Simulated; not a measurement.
# Se6Al2Ag2, HSE06: a self-consistent calculation at fixed positions

Program: an electronic-structure code (development build), plane waves with its own PAW datasets. The cell is a known structure type with other elements put in, at an estimated volume. It was generated, and needn't be a real material.

## Input

Lengths are in Å, energies in eV and positions fractional. Keys for the starting density, mixing and convergence are left out.

```yaml
crystal:
  lattice:
    - [5.888534, 3.676, 0.0]
    - [5.888534, -3.676, 0.0]
    - [1.649178, -3.676, -5.659475]
  atoms:
    - { symbol: Se, position: [0.1818, 0.1349, 0.0469] }
    - { symbol: Se, position: [0.8182, 0.8651, 0.9531] }
    - { symbol: Al, position: [0.3455, 0.937, 0.4085] }
    - { symbol: Al, position: [0.6545, 0.063, 0.5915] }
    - { symbol: Se, position: [0.279, 0.221, 0.5] }
    - { symbol: Se, position: [0.721, 0.779, 0.5] }
    - { symbol: Se, position: [0.2905, 0.6485, 0.642] }
    - { symbol: Se, position: [0.7095, 0.3515, 0.358] }
    - { symbol: Ag, position: [0.2715, 0.7285, 0.0] }
    - { symbol: Ag, position: [0.7285, 0.2715, 0.0] }
kpoints:
  mp_grid: { grid: [2, 2, 2], shift: [0, 0, 0] }
magnetization:
  spin_polarized: false
scf:
  occupations: { method: cold, width: 0.0387 }
hamiltonian:
  pseudopotentials: { kind: paw }
  xc: hse06
basis:
  ecutwfc: 420
```

## Result

The hybrid ran on the mesh above. Its free energy and density were then corrected to a 3×4×3 mesh, by adding the change that a PBE run showed between the two meshes.

- Free energy: -49085.0729 eV per cell, -4908.5073 eV per atom (its zero depends on the PAW datasets)
- Valence electrons: 140
- k-points at the start of the run: 6
- Spin: not polarised

Electrons near each atom are the smooth valence density's integral over a sphere (radii in Å: Se 1.40, Al 1.40, Ag 1.40). The spheres may overlap, only waves up to 11 Å⁻¹ are summed, and the values aren't ionic charges.

| Atom | Electrons |
|---|---|
| Se 1 | 15.06 |
| Se 2 | 15.06 |
| Al 3 | 3.39 |
| Al 4 | 3.39 |
| Se 5 | 15.17 |
| Se 6 | 15.17 |
| Se 7 | 15.06 |
| Se 8 | 15.06 |
| Ag 9 | 17.86 |
| Ag 10 | 17.86 |

Long-wave Fourier components of the smooth valence density, as its integral over the cell times exp(-iG·r), in electrons:

| h k l | d, Å | Re | Im |
|---|---|---|---|
| 1 0 0 | 5.797 | -7.14 | 0.00 |
| 0 1 1 | 5.797 | -7.15 | 0.00 |
| 0 0 1 | 5.660 | 11.2 | 0.00 |
| 1 1 0 | 5.653 | 19.0 | 0.00 |
| 0 1 0 | 5.096 | 5.54 | 0.00 |
| 1 0 -1 | 5.096 | 5.54 | 0.00 |
| 1 1 1 | 4.713 | 16.4 | 0.00 |
| 1 -1 -1 | 3.676 | 0.49 | 0.00 |
| 1 1 -1 | 3.536 | 43.3 | 0.00 |
| 0 1 2 | 3.462 | 25.4 | 0.00 |
| 1 0 1 | 3.462 | 25.4 | 0.00 |
| 1 2 1 | 3.459 | -21.3 | 0.00 |
| 2 1 0 | 3.459 | -21.3 | 0.00 |
| 1 -1 0 | 3.083 | 1.99 | 0.00 |

This state isn't known to be the ground state.
